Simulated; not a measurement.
# B2O6Li2Cd2, r2SCAN: a self-consistent calculation at fixed positions

Program: an electronic-structure code (development build), plane waves with its own PAW datasets. The cell is a known structure type with other elements put in, at an estimated volume, with no exact symmetry. It was generated, and needn't be a real material.

## Input

Lengths are in Å, energies in eV and positions fractional. Keys for the starting density, mixing and convergence are left out.

```yaml
crystal:
  lattice:
    - [1.99818173, 3.76036109, 2.65739836]
    - [6.21452237, -0.07554852, 0.06654319]
    - [-0.09231351, 0.06597464, -5.18564643]
  atoms:
    - { symbol: B, position: [0.195723, 0.746871, 0.930936] }
    - { symbol: B, position: [0.802418, 0.264866, 0.067204] }
    - { symbol: O, position: [0.376542, 0.818314, 0.86081] }
    - { symbol: O, position: [0.620949, 0.18812, 0.155613] }
    - { symbol: O, position: [0.267551, 0.712364, 0.216766] }
    - { symbol: O, position: [0.729774, 0.302987, 0.774946] }
    - { symbol: Li, position: [0.444248, 0.323485, 0.359931] }
    - { symbol: Li, position: [0.561418, 0.677032, 0.607368] }
    - { symbol: Cd, position: [0.152095, 0.254372, 0.747371] }
    - { symbol: Cd, position: [0.845919, 0.768651, 0.263023] }
    - { symbol: O, position: [0.027824, 0.324776, 0.278429] }
    - { symbol: O, position: [0.963474, 0.685871, 0.717463] }
kpoints:
  mp_grid: { grid: [5, 3, 4], shift: [0.0, 0.0, 0.5] }
magnetization:
  spin_polarized: false
scf:
  occupations: { method: fermi_dirac, width: 0.0388 }
  lower_state_search: "off"
hamiltonian:
  pseudopotentials: { kind: paw }
  xc: r2scan
basis:
  ecutwfc: 500
```

## Result

- Free energy: -20680.0632 eV per cell, -1723.3386 eV per atom (its zero depends on the PAW datasets)
- Energy extrapolated to zero smearing: -20680.0632 eV per cell
- Valence electrons: 88
- k-points at the start of the run: 30
- Spin: not polarised

Electrons near each atom are the smooth valence density's integral over a sphere (radii in Å: B 1.15, O 0.95, Li 1.40, Cd 1.40). The spheres may overlap, only waves up to 11 Å⁻¹ are summed, and the values aren't ionic charges.

| Atom | Electrons |
|---|---|
| B 1 | 6.04 |
| B 2 | 5.68 |
| O 3 | 5.95 |
| O 4 | 5.92 |
| O 5 | 5.99 |
| O 6 | 5.95 |
| Li 7 | 4.45 |
| Li 8 | 4.39 |
| Cd 9 | 18.90 |
| Cd 10 | 18.89 |
| O 11 | 6.01 |
| O 12 | 6.01 |

Long-wave Fourier components of the smooth valence density, as its integral over the cell times exp(-iG·r), in electrons:

| h k l | d, Å | Re | Im |
|---|---|---|---|
| 0 1 0 | 5.559 | -4.34 | 0.14 |
| 0 0 1 | 4.291 | 4.77 | -0.57 |
| 1 0 -1 | 4.287 | -23.7 | -2.36 |
| 1 1 0 | 4.121 | -13.7 | 1.12 |
| 1 1 -1 | 3.956 | -13.7 | 0.45 |
| 0 1 1 | 3.851 | 23.4 | -2.95 |
| 1 0 0 | 3.817 | 16.1 | 0.37 |
| 0 1 -1 | 3.073 | -14.1 | 1.23 |
| 1 -1 -1 | 3.020 | -5.06 | 0.67 |
| 1 2 0 | 2.963 | -13.9 | 2.60 |
| 0 2 0 | 2.779 | -48.3 | 5.15 |
| 1 2 -1 | 2.691 | 8.91 | -0.61 |
| 1 -1 0 | 2.643 | 4.21 | 0.74 |
| 0 2 1 | 2.624 | -1.28 | 0.64 |

This state isn't known to be the ground state.
